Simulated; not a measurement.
# Pb2S2, r2SCAN: a self-consistent calculation at fixed positions

Program: an electronic-structure code (development build), plane waves with its own PAW datasets. The cell is strained, with displaced atoms. It was generated, and needn't be a real material.

## Input

Lengths are in Å, energies in eV and positions fractional. Keys for the starting density, mixing and convergence are left out.

```yaml
crystal:
  lattice:
    - [-2.930818, 0.0053, 2.917291]
    - [2.985357, 0.023908, 2.971829]
    - [0.018609, 5.855922, 0.029208]
  atoms:
    - { symbol: Pb, position: [0.008383, 0.932737, 0.006614] }
    - { symbol: Pb, position: [0.467045, 0.494267, 0.512373] }
    - { symbol: S, position: [0.977712, 0.978652, 0.490497] }
    - { symbol: S, position: [0.498766, 0.494402, 0.993737] }
kpoints:
  mp_grid: { grid: [4, 4, 3], shift: [0.5, 0.0, 0.0] }
magnetization:
  spin_polarized: false
scf:
  occupations: { method: fermi_dirac }
  lower_state_search: "off"
hamiltonian:
  pseudopotentials: { kind: paw }
  xc: r2scan
basis:
  ecutwfc: 500
```

## Result

- Free energy: -25655.9688 eV per cell, -6413.9922 eV per atom (its zero depends on the PAW datasets)
- Energy extrapolated to zero smearing: -25655.9688 eV per cell
- Valence electrons: 40
- k-points at the start of the run: 24
- Spin: not polarised

Electrons near each atom are the smooth valence density's integral over a sphere (radii in Å: Pb 1.40, S 1.32). The spheres may overlap, only waves up to 11 Å⁻¹ are summed, and the values aren't ionic charges.

| Atom | Electrons |
|---|---|
| Pb 1 | 11.90 |
| Pb 2 | 11.88 |
| S 3 | 5.29 |
| S 4 | 5.31 |

Long-wave Fourier components of the smooth valence density, as its integral over the cell times exp(-iG·r), in electrons:

| h k l | d, Å | Re | Im |
|---|---|---|---|
| 0 0 1 | 5.856 | 0.03 | 0.31 |
| 0 1 0 | 4.212 | -0.86 | 4.03 |
| 1 0 0 | 4.135 | 0.16 | -1.96 |
| 0 1 1 | 3.438 | 9.83 | 1.92 |
| 0 1 -1 | 3.401 | 9.41 | 4.45 |
| 1 0 1 | 3.382 | 10.2 | -0.48 |
| 1 0 -1 | 3.374 | 9.95 | 2.08 |
| 1 -1 0 | 2.958 | 19.0 | -2.15 |
| 1 1 0 | 2.944 | 19.0 | 5.20 |
| 0 0 2 | 2.928 | 19.5 | -1.18 |
| 1 -1 -1 | 2.647 | -0.39 | -4.31 |
| 1 1 1 | 2.641 | -0.13 | 0.50 |
| 1 -1 1 | 2.634 | -0.79 | -3.84 |
| 1 1 -1 | 2.620 | -0.15 | 0.09 |

This state isn't known to be the ground state.
